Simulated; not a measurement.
# Si3PbS4, PBE: a self-consistent calculation at fixed positions

Program: an electronic-structure code (development build), plane waves with its own PAW datasets. The cell is a known structure type with other elements put in, then strained and with its atoms displaced. It was generated, and needn't be a real material.

## Input

Lengths are in Å, energies in eV and positions fractional. Keys for the starting density, mixing and convergence are left out.

```yaml
crystal:
  lattice:
    - [-3.292087, 3.33796, 3.937817]
    - [3.267114, -3.323405, 3.904788]
    - [3.248766, 3.280084, -3.925655]
  atoms:
    - { symbol: Si, position: [0.755616, 0.225777, 0.496064] }
    - { symbol: Si, position: [0.252571, 0.770334, 0.498383] }
    - { symbol: Pb, position: [0.506814, 0.476168, 0.994682] }
    - { symbol: Si, position: [0.99618, 0.021471, 0.013003] }
    - { symbol: S, position: [0.368024, 0.379494, 0.417647] }
    - { symbol: S, position: [0.651123, 0.043827, 0.015902] }
    - { symbol: S, position: [0.975625, 0.982704, 0.636794] }
    - { symbol: S, position: [0.057182, 0.65663, 0.024565] }
kpoints:
  mp_grid: { grid: [4, 4, 4], shift: [0.5, 0.5, 0.5] }
magnetization:
  spin_polarized: false
scf:
  occupations: { method: fermi_dirac }
  lower_state_search: "off"
hamiltonian:
  pseudopotentials: { kind: paw }
  xc: pbe
basis:
  ecutwfc: 420
```

## Result

- Free energy: -17421.3126 eV per cell, -2177.6641 eV per atom (its zero depends on the PAW datasets)
- Energy extrapolated to zero smearing: -17421.2440 eV per cell
- Valence electrons: 50
- k-points at the start of the run: 32
- Spin: not polarised

Electrons near each atom are the smooth valence density's integral over a sphere (radii in Å: Si 1.40, Pb 1.40, S 1.32). The spheres may overlap, only waves up to 11 Å⁻¹ are summed, and the values aren't ionic charges.

| Atom | Electrons |
|---|---|
| Si 1 | 3.11 |
| Si 2 | 3.14 |
| Pb 3 | 11.82 |
| Si 4 | 3.72 |
| S 5 | 5.33 |
| S 6 | 5.46 |
| S 7 | 5.48 |
| S 8 | 5.35 |

Long-wave Fourier components of the smooth valence density, as its integral over the cell times exp(-iG·r), in electrons:

| h k l | d, Å | Re | Im |
|---|---|---|---|
| 1 0 0 | 5.067 | -5.33 | -0.06 |
| 0 1 -1 | 5.049 | -5.74 | -1.46 |
| 1 0 -1 | 5.027 | -5.04 | 1.11 |
| 0 1 0 | 4.996 | -4.54 | -2.01 |
| 1 -1 0 | 4.674 | 9.45 | -0.81 |
| 0 0 1 | 4.612 | 9.80 | 0.14 |
| 1 1 -1 | 3.921 | 1.23 | 0.92 |
| 1 -1 1 | 3.309 | 2.57 | 0.01 |
| 1 -1 -1 | 3.258 | 2.50 | -3.11 |
| 2 0 -1 | 3.015 | 9.82 | -9.66 |
| 0 2 -1 | 2.994 | 9.00 | -6.38 |
| 1 1 -2 | 2.990 | 8.72 | 8.49 |
| 1 1 0 | 2.985 | 11.2 | 8.87 |
| 2 -1 0 | 2.780 | -7.67 | -2.45 |

This state isn't known to be the ground state.
